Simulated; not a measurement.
# CrB15P16, LDA: a self-consistent calculation at fixed positions

Program: an electronic-structure code (development build), plane waves with its own PAW datasets. The cell is a crystal's, with a point defect. It was generated, and needn't be a real material.

## Input

Lengths are in Å, energies in eV and positions fractional. Keys for the starting density, mixing and convergence are left out.

```yaml
crystal:
  lattice:
    - [-4.57388669, 4.57388669, 4.57388669]
    - [4.57388669, -4.57388669, 4.57388669]
    - [4.57388669, 4.57388669, -4.57388669]
  atoms:
    - { symbol: Cr, position: [0.0, 0.0, 0.0], spin: 2.0 }
    - { symbol: B, position: [0.0, 0.25, 0.75] }
    - { symbol: B, position: [0.0, 0.5, 0.5] }
    - { symbol: B, position: [0.0, 0.75, 0.25] }
    - { symbol: B, position: [0.25, 0.0, 0.75] }
    - { symbol: B, position: [0.25, 0.25, 0.5] }
    - { symbol: B, position: [0.25, 0.5, 0.25] }
    - { symbol: B, position: [0.25, 0.75, 0.0] }
    - { symbol: B, position: [0.5, 0.0, 0.5] }
    - { symbol: B, position: [0.5, 0.25, 0.25] }
    - { symbol: B, position: [0.5, 0.5, 0.0] }
    - { symbol: B, position: [0.5, 0.75, 0.75] }
    - { symbol: B, position: [0.75, 0.0, 0.25] }
    - { symbol: B, position: [0.75, 0.25, 0.0] }
    - { symbol: B, position: [0.75, 0.5, 0.75] }
    - { symbol: B, position: [0.75, 0.75, 0.5] }
    - { symbol: P, position: [0.25, 0.25, 0.25] }
    - { symbol: P, position: [0.25, 0.5, 0.0] }
    - { symbol: P, position: [0.25, 0.75, 0.75] }
    - { symbol: P, position: [0.25, 0.0, 0.5] }
    - { symbol: P, position: [0.5, 0.25, 0.0] }
    - { symbol: P, position: [0.5, 0.5, 0.75] }
    - { symbol: P, position: [0.5, 0.75, 0.5] }
    - { symbol: P, position: [0.5, 0.0, 0.25] }
    - { symbol: P, position: [0.75, 0.25, 0.75] }
    - { symbol: P, position: [0.75, 0.5, 0.5] }
    - { symbol: P, position: [0.75, 0.75, 0.25] }
    - { symbol: P, position: [0.75, 0.0, 0.0] }
    - { symbol: P, position: [0.0, 0.25, 0.5] }
    - { symbol: P, position: [0.0, 0.5, 0.25] }
    - { symbol: P, position: [0.0, 0.75, 0.0] }
    - { symbol: P, position: [0.0, 0.0, 0.75] }
kpoints:
  mp_grid: { grid: [3, 3, 3], shift: [0.0, 0.0, 0.0] }
magnetization:
  spin_polarized: true
scf:
  occupations: { method: gaussian, width: 0.0134 }
hamiltonian:
  pseudopotentials: { kind: paw }
  xc: lda
basis:
  ecutwfc: 420
total_charge: 1
```

## Result

- Free energy: -17203.0661 eV per cell, -537.5958 eV per atom (its zero depends on the PAW datasets)
- Energy extrapolated to zero smearing: -17203.0661 eV per cell
- Valence electrons: 138
- k-points at the start of the run: 4
- Spin: collinear
- Total spin moment of the cell: about 2.0 μB

Electrons near each atom are the smooth valence density's integral over a sphere (radii in Å: Cr 1.40, B 1.15, P 1.39). The spheres may overlap, only waves up to 11 Å⁻¹ are summed, and the values aren't ionic charges. The spin moments are the program's own, from other spheres that don't overlap.

| Atom | Electrons | Spin moment, μB |
|---|---|---|
| Cr 1 | 15.12 | 1.12 |
| B 2 | 3.18 | 0.02 |
| B 3 | 3.19 | 0.01 |
| B 4 | 3.18 | 0.02 |
| B 5 | 3.18 | 0.02 |
| B 6 | 3.18 | 0.02 |
| B 7 | 3.18 | 0.02 |
| B 8 | 3.18 | 0.02 |
| B 9 | 3.19 | 0.01 |
| B 10 | 3.18 | 0.02 |
| B 11 | 3.19 | 0.01 |
| B 12 | 3.18 | 0.02 |
| B 13 | 3.18 | 0.02 |
| B 14 | 3.18 | 0.02 |
| B 15 | 3.18 | 0.02 |
| B 16 | 3.18 | 0.02 |
| P 17 | 5.44 | 0.00 |
| P 18 | 5.10 | 0.00 |
| P 19 | 5.10 | 0.00 |
| P 20 | 5.10 | 0.00 |
| P 21 | 5.10 | 0.00 |
| P 22 | 5.10 | 0.00 |
| P 23 | 5.10 | 0.00 |
| P 24 | 5.10 | 0.00 |
| P 25 | 5.10 | 0.00 |
| P 26 | 5.10 | 0.00 |
| P 27 | 5.10 | 0.00 |
| P 28 | 5.44 | 0.00 |
| P 29 | 5.10 | 0.00 |
| P 30 | 5.10 | 0.00 |
| P 31 | 5.44 | 0.00 |
| P 32 | 5.44 | 0.00 |

Long-wave Fourier components of the smooth valence density, as its integral over the cell times exp(-iG·r), in electrons:

| h k l | d, Å | Re | Im |
|---|---|---|---|
| 0 0 1 | 6.468 | 10.2 | 0.00 |
| 0 1 0 | 6.468 | 10.2 | 0.00 |
| 0 1 -1 | 6.468 | 10.2 | 0.00 |
| 1 0 0 | 6.468 | 10.2 | 0.00 |
| 1 0 -1 | 6.468 | 10.2 | 0.00 |
| 1 -1 0 | 6.468 | 10.2 | 0.00 |
| 1 -1 -1 | 4.574 | 9.53 | 0.00 |
| 1 1 -1 | 4.574 | 9.53 | 0.00 |
| 1 -1 1 | 4.574 | 9.53 | 0.00 |
| 0 1 1 | 3.735 | 8.92 | 0.00 |
| 0 1 -2 | 3.735 | 8.92 | 0.00 |
| 1 0 -2 | 3.735 | 8.92 | 0.00 |
| 1 -2 0 | 3.735 | 8.92 | 0.00 |
| 1 -2 1 | 3.735 | 8.92 | 0.00 |

This state isn't known to be the ground state.
